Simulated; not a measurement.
# Ca4Ti4O12, PBE +U: a self-consistent calculation at fixed positions

Program: an electronic-structure code (development build), plane waves with its own PAW datasets. The cell matches entry 1567489 of the Crystallography Open Database, at 0.966 times its volume per atom.

## Input

Lengths are in Å, energies in eV and positions fractional. Keys for the starting density, mixing and convergence are left out.

```yaml
crystal:
  lattice:
    - [-2.71787122, 2.71787122, 3.84705517]
    - [2.71787122, -2.71787122, 3.84705517]
    - [5.43574244, 5.43574244, -7.69411034]
  atoms:
    - { symbol: Ca, position: [0.75, 0.25, 0.25] }
    - { symbol: Ca, position: [0.75, 0.25, 0.75] }
    - { symbol: Ca, position: [0.25, 0.75, 0.25] }
    - { symbol: Ca, position: [0.25, 0.75, 0.75] }
    - { symbol: Ti, position: [0.0, 0.0, 0.0] }
    - { symbol: Ti, position: [0.0, 0.0, 0.5] }
    - { symbol: Ti, position: [0.5, 0.5, 0.0] }
    - { symbol: Ti, position: [0.5, 0.5, 0.5] }
    - { symbol: O, position: [0.25, 0.25, 0.0] }
    - { symbol: O, position: [0.25, 0.25, 0.5] }
    - { symbol: O, position: [0.75, 0.75, 0.0] }
    - { symbol: O, position: [0.75, 0.75, 0.5] }
    - { symbol: O, position: [0.7284, 0.2284, 0.4784] }
    - { symbol: O, position: [0.7284, 0.2284, 0.9784] }
    - { symbol: O, position: [0.2284, 0.2716, 0.25] }
    - { symbol: O, position: [0.2284, 0.2716, 0.75] }
    - { symbol: O, position: [0.2716, 0.7716, 0.0216] }
    - { symbol: O, position: [0.2716, 0.7716, 0.5216] }
    - { symbol: O, position: [0.7716, 0.7284, 0.25] }
    - { symbol: O, position: [0.7716, 0.7284, 0.75] }
kpoints:
  mp_grid: { grid: [4, 4, 3], shift: [0.0, 0.0, 0.0] }
magnetization:
  spin_polarized: true
scf:
  occupations: { method: fermi_dirac }
hamiltonian:
  pseudopotentials: { kind: paw }
  xc: pbe
  hubbard:
    projectors: all-electron-ortho-atomic
    sites: [{ species: Ti, l: d, u_eff: 1.21 }]
basis:
  ecutwfc: 420
```

## Result

- Free energy: -24103.1238 eV per cell, -1205.1562 eV per atom (its zero depends on the PAW datasets)
- Energy extrapolated to zero smearing: -24103.1238 eV per cell
- Valence electrons: 160
- k-points at the start of the run: 17
- Spin: collinear, with every site's spin moment under 0.01 μB

Electrons near each atom are the smooth valence density's integral over a sphere (radii in Å: Ca 1.40, Ti 1.40, O 0.95). The spheres may overlap, only waves up to 11 Å⁻¹ are summed, and the values aren't ionic charges.

| Atom | Electrons |
|---|---|
| Ca 1 | 8.39 |
| Ca 2 | 8.39 |
| Ca 3 | 8.39 |
| Ca 4 | 8.39 |
| Ti 5 | 12.28 |
| Ti 6 | 12.28 |
| Ti 7 | 12.28 |
| Ti 8 | 12.28 |
| O 9 | 5.76 |
| O 10 | 5.76 |
| O 11 | 5.76 |
| O 12 | 5.76 |
| O 13 | 5.76 |
| O 14 | 5.76 |
| O 15 | 5.76 |
| O 16 | 5.76 |
| O 17 | 5.76 |
| O 18 | 5.76 |
| O 19 | 5.76 |
| O 20 | 5.76 |

Long-wave Fourier components of the smooth valence density, as its integral over the cell times exp(-iG·r), in electrons:

| h k l | d, Å | Re | Im |
|---|---|---|---|
| 1 1 -2 | 3.847 | 27.5 | 0.00 |
| 0 0 2 | 3.844 | 26.7 | 0.00 |
| 1 -1 0 | 3.844 | 26.7 | 0.00 |
| 0 2 -2 | 2.719 | 29.3 | 0.00 |
| 1 1 0 | 2.719 | 29.3 | 0.00 |
| 1 1 -4 | 2.719 | 29.3 | 0.00 |
| 2 0 -2 | 2.719 | 29.3 | 0.00 |
| 1 -1 2 | 2.718 | 31.2 | 0.00 |
| 1 -1 -2 | 2.718 | 31.2 | 0.00 |
| 0 1 2 | 2.318 | 7.81 | 0.00 |
| 0 1 -4 | 2.318 | -7.81 | 0.00 |
| 1 0 2 | 2.318 | -7.81 | 0.00 |
| 1 0 -4 | 2.318 | 7.81 | 0.00 |
| 1 -2 0 | 2.318 | -7.81 | 0.00 |

This state isn't known to be the ground state.
